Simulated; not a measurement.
# Ti, r2SCAN: a self-consistent calculation at fixed positions

Program: an electronic-structure code (development build), plane waves with its own PAW datasets. The system is an isolated atom, molecule or cluster in a periodic box.

## Input

Lengths are in Å, energies in eV and positions fractional. Keys for the starting density, mixing and convergence are left out.

```yaml
crystal:
  lattice:
    - [7.234946, 0.0, 0.0]
    - [0.0, 7.916827, 0.0]
    - [0.0, 0.0, 7.289391]
  atoms:
    - { symbol: Ti, position: [0.5, 0.5, 0.5], spin: 1.0 }
kpoints:
  mp_grid: { grid: [1, 1, 1], shift: [0.0, 0.0, 0.0] }
magnetization:
  spin_polarized: true
scf:
  occupations: { method: gaussian, width: 0.0152 }
hamiltonian:
  pseudopotentials: { kind: paw }
  xc: r2scan
basis:
  ecutwfc: 500
total_charge: 1
```

## Result

- Free energy: -2496.5155 eV per cell, -2496.5155 eV per atom (its zero depends on the PAW datasets)
- Energy extrapolated to zero smearing: -2496.5155 eV per cell
- Valence electrons: 11
- k-points at the start of the run: 1 (the crystal's symmetry wasn't imposed)
- Spin: collinear
- Total spin moment of the cell: about 3.0 μB

Electrons near each atom are the smooth valence density's integral over a sphere (radii in Å: Ti 1.40). The spheres may overlap, only waves up to 11 Å⁻¹ are summed, and the values aren't ionic charges. The spin moments are the program's own, from other spheres that don't overlap.

| Atom | Electrons | Spin moment, μB |
|---|---|---|
| Ti 1 | 10.35 | 2.98 |

Long-wave Fourier components of the smooth valence density, as its integral over the cell times exp(-iG·r), in electrons:

| h k l | d, Å | Re | Im |
|---|---|---|---|
| 0 1 0 | 7.917 | -10.4 | 0.00 |
| 0 0 1 | 7.289 | -10.1 | 0.00 |
| 1 0 0 | 7.235 | -10.1 | 0.00 |
| 0 1 1 | 5.362 | 9.70 | 0.00 |
| 0 1 -1 | 5.362 | 9.58 | 0.00 |
| 1 1 0 | 5.341 | 9.69 | 0.00 |
| 1 -1 0 | 5.341 | 9.57 | 0.00 |
| 1 0 1 | 5.135 | 9.38 | 0.00 |
| 1 0 -1 | 5.135 | 9.37 | 0.00 |
| 1 1 1 | 4.308 | -9.05 | 0.00 |
| 1 1 -1 | 4.308 | -8.94 | 0.00 |
| 1 -1 1 | 4.308 | -8.89 | 0.00 |
| 1 -1 -1 | 4.308 | -8.94 | 0.00 |
| 0 2 0 | 3.958 | 8.97 | 0.00 |

This state isn't known to be the ground state.
